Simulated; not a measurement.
# Si2Ti6P4, r2SCAN: a self-consistent calculation at fixed positions

Program: an electronic-structure code (development build), plane waves with its own PAW datasets. The cell is a known structure type with other elements put in, at an estimated volume. It was generated, and needn't be a real material.

## Input

Lengths are in Å, energies in eV and positions fractional. Keys for the starting density, mixing and convergence are left out.

```yaml
crystal:
  lattice:
    - [1.68744, 2.92273, 0.0]
    - [-1.68744, 2.92273, 0.0]
    - [0.0, 0.0, 19.412219]
  atoms:
    - { symbol: Si, position: [0.0, 0.0, 0.25] }
    - { symbol: Si, position: [0.0, 0.0, 0.75] }
    - { symbol: Ti, position: [0.3333, 0.3334, 0.3654] }
    - { symbol: Ti, position: [0.6666, 0.6667, 0.8654] }
    - { symbol: Ti, position: [0.3333, 0.3334, 0.1346] }
    - { symbol: Ti, position: [0.6667, 0.6667, 0.6346] }
    - { symbol: Ti, position: [0.0, 0.0, 0.0] }
    - { symbol: Ti, position: [0.0, 0.0, 0.5] }
    - { symbol: P, position: [0.6667, 0.6666, 0.0723] }
    - { symbol: P, position: [0.3334, 0.3333, 0.5723] }
    - { symbol: P, position: [0.6667, 0.6666, 0.4277] }
    - { symbol: P, position: [0.3333, 0.3333, 0.9277] }
kpoints:
  mp_grid: { grid: [6, 6, 1], shift: [0.0, 0.0, 0.0] }
magnetization:
  spin_polarized: false
scf:
  occupations: { method: gaussian, width: 0.2339 }
  lower_state_search: "off"
hamiltonian:
  pseudopotentials: { kind: paw }
  xc: r2scan
basis:
  ecutwfc: 500
```

## Result

- Free energy: -19350.1928 eV per cell, -1612.5161 eV per atom (its zero depends on the PAW datasets)
- Energy extrapolated to zero smearing: -19350.0789 eV per cell
- Valence electrons: 100
- k-points at the start of the run: 13
- Spin: not polarised

Electrons near each atom are the smooth valence density's integral over a sphere (radii in Å: Si 1.40, Ti 1.40, P 1.39). The spheres may overlap, only waves up to 11 Å⁻¹ are summed, and the values aren't ionic charges.

| Atom | Electrons |
|---|---|
| Si 1 | 2.93 |
| Si 2 | 2.93 |
| Ti 3 | 11.18 |
| Ti 4 | 11.18 |
| Ti 5 | 11.18 |
| Ti 6 | 11.18 |
| Ti 7 | 11.43 |
| Ti 8 | 11.43 |
| P 9 | 5.36 |
| P 10 | 5.36 |
| P 11 | 5.36 |
| P 12 | 5.36 |

Long-wave Fourier components of the smooth valence density, as its integral over the cell times exp(-iG·r), in electrons:

| h k l | d, Å | Re | Im |
|---|---|---|---|
| 0 0 2 | 9.706 | 21.3 | 0.00 |
| 0 0 4 | 4.853 | -16.6 | 0.00 |
| 0 0 6 | 3.235 | 15.9 | 0.00 |
| 0 1 0 | 2.923 | -1.53 | 0.00 |
| 1 0 0 | 2.923 | -1.53 | 0.00 |
| 1 1 0 | 2.923 | -1.53 | 0.00 |
| 0 1 1 | 2.890 | -15.6 | 0.01 |
| 0 1 -1 | 2.890 | 15.6 | -0.01 |
| 1 0 1 | 2.890 | -15.6 | -0.01 |
| 1 0 -1 | 2.890 | 15.6 | 0.00 |
| 1 1 1 | 2.890 | 15.6 | -0.01 |
| 1 1 -1 | 2.890 | -15.6 | 0.00 |
| 0 1 2 | 2.799 | 11.9 | 0.00 |
| 0 1 -2 | 2.799 | 11.9 | 0.00 |

This state isn't known to be the ground state.
